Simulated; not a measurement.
# TeClCu3S3I, PBE: a self-consistent calculation at fixed positions

Program: an electronic-structure code (development build), plane waves with its own PAW datasets. The cell is a crystal's, with a point defect. It was generated, and needn't be a real material.

## Input

Lengths are in Å, energies in eV and positions fractional. Keys for the starting density, mixing and convergence are left out.

```yaml
crystal:
  lattice:
    - [3.982823, 2.281895, 3.769647]
    - [-3.91636, 2.265985, 3.708852]
    - [0.019453, -4.643621, 3.797921]
  atoms:
    - { symbol: Te, position: [0.252002, 0.256177, 0.251328], spin: 0.0 }
    - { symbol: Cl, position: [0.562282, 0.593094, 0.567622], spin: 0.0 }
    - { symbol: Cu, position: [0.783566, 0.205252, 0.790083], spin: 1.0 }
    - { symbol: Cu, position: [0.759143, 0.786544, 0.199827], spin: 1.0 }
    - { symbol: Cu, position: [0.18568, 0.809824, 0.745371], spin: 1.0 }
    - { symbol: S, position: [0.972004, 0.470916, 0.952718], spin: 0.0 }
    - { symbol: S, position: [0.99504, 0.964626, 0.449179], spin: 0.0 }
    - { symbol: S, position: [0.441733, 0.964245, 0.977079], spin: 0.0 }
    - { symbol: I, position: [0.23983, 0.727091, 0.200597], spin: 0.0 }
kpoints:
  mp_grid: { grid: [3, 3, 3], shift: [0.5, 0.0, 0.0] }
magnetization:
  spin_polarized: true
scf:
  occupations: { method: fermi_dirac }
hamiltonian:
  pseudopotentials: { kind: paw }
  xc: pbe
total_charge: 1
basis:
  ecutwfc: 420
```

## Result

- Free energy: -38156.1935 eV per cell, -4239.5771 eV per atom (its zero depends on the PAW datasets)
- Energy extrapolated to zero smearing: -38156.1095 eV per cell
- Valence electrons: 114
- k-points at the start of the run: 14
- Spin: collinear, with every site's spin moment under 0.01 μB

Electrons near each atom are the smooth valence density's integral over a sphere (radii in Å: Te 1.40, Cl 1.28, Cu 1.40, S 1.32, I 1.40). The spheres may overlap, only waves up to 11 Å⁻¹ are summed, and the values aren't ionic charges.

| Atom | Electrons |
|---|---|
| Te 1 | 13.97 |
| Cl 2 | 6.11 |
| Cu 3 | 18.08 |
| Cu 4 | 18.16 |
| Cu 5 | 18.34 |
| S 6 | 5.13 |
| S 7 | 5.38 |
| S 8 | 5.51 |
| I 9 | 15.38 |

Long-wave Fourier components of the smooth valence density, as its integral over the cell times exp(-iG·r), in electrons:

| h k l | d, Å | Re | Im |
|---|---|---|---|
| 0 0 1 | 5.941 | 13.0 | -6.35 |
| 1 0 0 | 5.880 | 12.0 | -7.76 |
| 0 1 0 | 5.796 | 12.2 | 21.7 |
| 1 0 1 | 4.399 | -7.79 | 8.90 |
| 0 1 1 | 4.348 | 16.4 | 6.92 |
| 1 1 0 | 4.334 | 17.4 | 2.69 |
| 1 0 -1 | 3.990 | 10.6 | -2.46 |
| 0 1 -1 | 3.975 | -12.5 | -4.16 |
| 1 -1 0 | 3.949 | -9.58 | 0.05 |
| 1 1 1 | 3.758 | -0.97 | 45.9 |
| 1 -1 1 | 3.296 | -7.08 | -35.5 |
| 1 1 -1 | 3.291 | -15.1 | -40.2 |
| 1 -1 -1 | 3.282 | -20.5 | 40.6 |
| 0 0 2 | 2.970 | -47.2 | -7.04 |

This state isn't known to be the ground state.
